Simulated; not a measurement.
# Te8Rb2As2, LDA: a self-consistent calculation at fixed positions

Program: an electronic-structure code (development build), plane waves with its own PAW datasets. The cell is a known structure type with other elements put in, then strained and with its atoms displaced. It was generated, and needn't be a real material.

## Input

Lengths are in Å, energies in eV and positions fractional. Keys for the starting density, mixing and convergence are left out.

```yaml
crystal:
  lattice:
    - [6.853015, 0.009049, 0.006303]
    - [0.009049, 6.824, 0.008372]
    - [0.008271, 0.010986, 8.966535]
  atoms:
    - { symbol: Te, position: [0.609004, 0.118727, 0.293867] }
    - { symbol: Te, position: [0.409364, 0.630614, 0.318831] }
    - { symbol: Te, position: [0.913688, 0.38224, 0.291161] }
    - { symbol: Te, position: [0.119396, 0.892759, 0.28383] }
    - { symbol: Te, position: [0.601436, 0.416184, 0.711528] }
    - { symbol: Te, position: [0.411394, 0.889235, 0.711449] }
    - { symbol: Te, position: [0.907038, 0.132929, 0.688347] }
    - { symbol: Te, position: [0.147604, 0.587087, 0.709562] }
    - { symbol: Rb, position: [0.267658, 0.281071, 0.023851] }
    - { symbol: Rb, position: [0.761869, 0.786033, 0.008854] }
    - { symbol: As, position: [0.245531, 0.207289, 0.509092] }
    - { symbol: As, position: [0.712309, 0.764199, 0.49294] }
kpoints:
  mp_grid: { grid: [3, 3, 2], shift: [0.5, 0.0, 0.0] }
magnetization:
  spin_polarized: false
scf:
  occupations: { method: fermi_dirac, width: 0.0951 }
  lower_state_search: "off"
hamiltonian:
  pseudopotentials: { kind: paw }
  xc: lda
basis:
  ecutwfc: 420
```

## Result

- Free energy: -70507.8808 eV per cell, -5875.6567 eV per atom (its zero depends on the PAW datasets)
- Energy extrapolated to zero smearing: -70507.8212 eV per cell
- Valence electrons: 176
- k-points at the start of the run: 10
- Spin: not polarised

Electrons near each atom are the smooth valence density's integral over a sphere (radii in Å: Te 1.40, Rb 1.40, As 1.40). The spheres may overlap, only waves up to 11 Å⁻¹ are summed, and the values aren't ionic charges.

| Atom | Electrons |
|---|---|
| Te 1 | 14.05 |
| Te 2 | 14.09 |
| Te 3 | 14.04 |
| Te 4 | 14.06 |
| Te 5 | 14.00 |
| Te 6 | 14.03 |
| Te 7 | 14.03 |
| Te 8 | 14.04 |
| Rb 9 | 7.46 |
| Rb 10 | 7.44 |
| As 11 | 13.57 |
| As 12 | 13.59 |

Long-wave Fourier components of the smooth valence density, as its integral over the cell times exp(-iG·r), in electrons:

| h k l | d, Å | Re | Im |
|---|---|---|---|
| 0 0 1 | 8.966 | -46.2 | -1.15 |
| 1 0 0 | 6.853 | -6.50 | -3.93 |
| 0 1 0 | 6.824 | 2.36 | -0.81 |
| 1 0 1 | 5.450 | 6.69 | -2.52 |
| 1 0 -1 | 5.440 | 1.32 | 4.50 |
| 0 1 1 | 5.437 | -2.21 | -5.54 |
| 0 1 -1 | 5.424 | -3.99 | 5.65 |
| 1 1 0 | 4.842 | 2.79 | -9.34 |
| 1 -1 0 | 4.829 | -1.75 | 11.5 |
| 0 0 2 | 4.483 | -45.3 | -1.85 |
| 1 1 1 | 4.266 | 0.68 | 12.2 |
| 1 1 -1 | 4.255 | -0.57 | 9.57 |
| 1 -1 -1 | 4.253 | 2.47 | -7.93 |
| 1 -1 1 | 4.251 | -7.62 | -3.57 |

This state isn't known to be the ground state.
